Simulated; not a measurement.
# Si2N6V2, LDA: a self-consistent calculation at fixed positions

Program: an electronic-structure code (development build), plane waves with its own PAW datasets. The cell is a known structure type with other elements put in, at an estimated volume. It was generated, and needn't be a real material.

## Input

Lengths are in Å, energies in eV and positions fractional. Keys for the starting density, mixing and convergence are left out.

```yaml
crystal:
  lattice:
    - [2.46664724, 4.27235419, 0.0]
    - [-2.46664724, 4.27235419, 0.0]
    - [0.0, -2.84823546, 5.14940757]
  atoms:
    - { symbol: Si, position: [0.25, 0.25, 0.75] }
    - { symbol: Si, position: [0.75, 0.75, 0.25] }
    - { symbol: "N", position: [0.95, 0.25, 0.75] }
    - { symbol: "N", position: [0.55, 0.95, 0.75] }
    - { symbol: "N", position: [0.25, 0.55, 0.75] }
    - { symbol: "N", position: [0.05, 0.75, 0.25] }
    - { symbol: "N", position: [0.45, 0.05, 0.25] }
    - { symbol: "N", position: [0.75, 0.45, 0.25] }
    - { symbol: V, position: [0.0, 0.0, 0.0] }
    - { symbol: V, position: [0.5, 0.5, 0.5] }
kpoints:
  mp_grid: { grid: [5, 5, 4], shift: [0.5, 0.5, 0.0] }
magnetization:
  spin_polarized: false
scf:
  occupations: { method: gaussian, width: 0.0158 }
  lower_state_search: "off"
hamiltonian:
  pseudopotentials: { kind: paw }
  xc: lda
basis:
  ecutwfc: 420
```

## Result

- Free energy: -9176.9544 eV per cell, -917.6954 eV per atom (its zero depends on the PAW datasets)
- Energy extrapolated to zero smearing: -9176.9543 eV per cell
- Valence electrons: 64
- k-points at the start of the run: 33
- Spin: not polarised

Electrons near each atom are the smooth valence density's integral over a sphere (radii in Å: Si 1.40, N 1.02, V 1.40). The spheres may overlap, only waves up to 11 Å⁻¹ are summed, and the values aren't ionic charges.

| Atom | Electrons |
|---|---|
| Si 1 | 7.58 |
| Si 2 | 7.58 |
| N 3 | 5.09 |
| N 4 | 5.09 |
| N 5 | 5.09 |
| N 6 | 5.09 |
| N 7 | 5.09 |
| N 8 | 5.09 |
| V 9 | 12.11 |
| V 10 | 12.11 |

Long-wave Fourier components of the smooth valence density, as its integral over the cell times exp(-iG·r), in electrons:

| h k l | d, Å | Re | Im |
|---|---|---|---|
| 1 0 -1 | 3.739 | 12.3 | 0.00 |
| 1 1 0 | 3.739 | 12.3 | 0.00 |
| 0 1 -1 | 3.739 | 12.3 | 0.00 |
| 0 1 1 | 2.865 | 20.1 | 0.00 |
| 1 0 1 | 2.865 | 20.1 | 0.00 |
| 1 1 -2 | 2.865 | 20.1 | 0.00 |
| 0 0 2 | 2.575 | -5.27 | 0.00 |
| 1 -1 0 | 2.467 | 6.69 | 0.00 |
| 2 1 -1 | 2.467 | 6.69 | 0.00 |
| 1 2 -1 | 2.467 | 6.69 | 0.00 |
| 1 -1 1 | 2.225 | -12.4 | 0.00 |
| 1 -1 -1 | 2.225 | 12.4 | 0.00 |
| 2 1 0 | 2.225 | 12.4 | 0.00 |
| 2 1 -2 | 2.225 | -12.4 | 0.00 |

This state isn't known to be the ground state.
